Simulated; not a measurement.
# As2Se4Be2, PBE0: a self-consistent calculation at fixed positions

Program: an electronic-structure code (development build), plane waves with its own PAW datasets. The cell is a known structure type with other elements put in, then strained and with its atoms displaced. It was generated, and needn't be a real material.

## Input

Lengths are in Å, energies in eV and positions fractional. Keys for the starting density, mixing and convergence are left out.

```yaml
crystal:
  lattice:
    - [-0.003073, 5.329238, -0.020345]
    - [5.866023, -2.668025, 0.01398]
    - [2.078061, 0.017541, -4.906817]
  atoms:
    - { symbol: As, position: [0.561314, 0.563724, 0.667477] }
    - { symbol: As, position: [0.008377, 0.564564, 0.169014] }
    - { symbol: Se, position: [0.532211, 0.489841, 0.268983] }
    - { symbol: Se, position: [0.965705, 0.496011, 0.756114] }
    - { symbol: Se, position: [0.752725, 0.978252, 0.505474] }
    - { symbol: Se, position: [0.227915, 0.980035, 0.008028] }
    - { symbol: Be, position: [0.744794, 0.004302, 0.002291] }
    - { symbol: Be, position: [0.265319, 0.004405, 0.494089] }
kpoints:
  mp_grid: { grid: [3, 2, 2], shift: [0, 0, 0] }
magnetization:
  spin_polarized: false
scf:
  occupations: { method: fermi_dirac }
hamiltonian:
  pseudopotentials: { kind: paw }
  xc: pbe0
basis:
  ecutwfc: 420
```

## Result

The hybrid ran on the mesh above. Its free energy and density were then corrected to a 4×4×4 mesh, by adding the change that a PBE run showed between the two meshes.

- Free energy: -31779.6182 eV per cell, -3972.4523 eV per atom (its zero depends on the PAW datasets)
- Valence electrons: 98
- k-points at the start of the run: 8
- Spin: not polarised

Electrons near each atom are the smooth valence density's integral over a sphere (radii in Å: As 1.40, Se 1.40, Be 1.31). The spheres may overlap, only waves up to 11 Å⁻¹ are summed, and the values aren't ionic charges.

| Atom | Electrons |
|---|---|
| As 1 | 14.29 |
| As 2 | 14.27 |
| Se 3 | 15.17 |
| Se 4 | 15.15 |
| Se 5 | 15.15 |
| Se 6 | 15.15 |
| Be 7 | 1.30 |
| Be 8 | 1.31 |

Long-wave Fourier components of the smooth valence density, as its integral over the cell times exp(-iG·r), in electrons:

| h k l | d, Å | Re | Im |
|---|---|---|---|
| 0 1 0 | 5.402 | -21.5 | 12.5 |
| 0 0 1 | 4.908 | -1.22 | -0.25 |
| 1 -1 0 | 4.787 | 2.60 | -10.3 |
| 1 0 0 | 4.772 | 2.87 | 9.67 |
| 0 1 1 | 4.642 | 0.80 | -0.40 |
| 1 0 1 | 3.775 | 8.67 | -20.7 |
| 1 -1 -1 | 3.752 | -8.82 | -20.0 |
| 1 -1 1 | 3.174 | -18.1 | -27.1 |
| 1 0 -1 | 3.151 | 17.7 | -28.1 |
| 0 1 -1 | 3.084 | 1.32 | 0.20 |
| 1 1 1 | 3.020 | 4.86 | -22.2 |
| 1 -2 -1 | 3.016 | -4.98 | -22.2 |
| 1 -2 0 | 2.989 | 0.46 | 7.72 |
| 1 1 0 | 2.978 | -0.23 | -6.35 |

This state isn't known to be the ground state.
